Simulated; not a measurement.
# Ga2MnCo, PBE: a self-consistent calculation at fixed positions

Program: an electronic-structure code (development build), plane waves with its own PAW datasets. The cell is strained, with displaced atoms. It was generated, and needn't be a real material.

## Input

Lengths are in Å, energies in eV and positions fractional. Keys for the starting density, mixing and convergence are left out.

```yaml
crystal:
  lattice:
    - [0.014545, 2.844685, 2.841294]
    - [2.854586, 0.012638, 2.843201]
    - [2.854342, 2.846346, 0.012883]
  atoms:
    - { symbol: Ga, position: [0.216962, 0.272688, 0.240688] }
    - { symbol: Ga, position: [0.727158, 0.765027, 0.766046] }
    - { symbol: Mn, position: [0.540151, 0.496584, 0.486661] }
    - { symbol: Co, position: [0.944284, 0.004874, 0.011058] }
kpoints:
  mp_grid: { grid: [6, 6, 6], shift: [0.0, 0.5, 0.5] }
magnetization:
  spin_polarized: false
scf:
  occupations: { method: fermi_dirac }
  lower_state_search: "off"
hamiltonian:
  pseudopotentials: { kind: paw }
  xc: pbe
basis:
  ecutwfc: 420
```

## Result

- Free energy: -16590.6883 eV per cell, -4147.6721 eV per atom (its zero depends on the PAW datasets)
- Energy extrapolated to zero smearing: -16590.6003 eV per cell
- Valence electrons: 58
- k-points at the start of the run: 108
- Spin: not polarised

Electrons near each atom are the smooth valence density's integral over a sphere (radii in Å: Ga 1.40, Mn 1.40, Co 1.39). The spheres may overlap, only waves up to 11 Å⁻¹ are summed, and the values aren't ionic charges.

| Atom | Electrons |
|---|---|
| Ga 1 | 12.69 |
| Ga 2 | 12.66 |
| Mn 3 | 15.16 |
| Co 4 | 17.15 |

Long-wave Fourier components of the smooth valence density, as its integral over the cell times exp(-iG·r), in electrons:

| h k l | d, Å | Re | Im |
|---|---|---|---|
| 1 1 1 | 3.296 | 0.19 | 4.89 |
| 0 1 0 | 3.276 | 1.71 | -0.60 |
| 0 0 1 | 3.276 | 3.70 | -1.90 |
| 1 0 0 | 3.273 | 2.32 | 7.47 |
| 0 1 1 | 2.847 | 4.85 | 2.33 |
| 1 0 1 | 2.839 | 4.45 | -1.02 |
| 1 1 0 | 2.836 | 3.88 | 0.53 |
| 1 1 2 | 2.015 | 30.7 | 1.46 |
| 1 2 1 | 2.014 | 30.7 | 0.00 |
| 2 1 1 | 2.010 | 28.3 | 5.39 |
| 1 -1 0 | 2.005 | 29.3 | 5.54 |
| 1 0 -1 | 2.004 | 29.3 | 4.14 |
| 0 1 -1 | 2.002 | 30.7 | -1.43 |
| 1 2 2 | 1.721 | 3.60 | 1.30 |

This state isn't known to be the ground state.
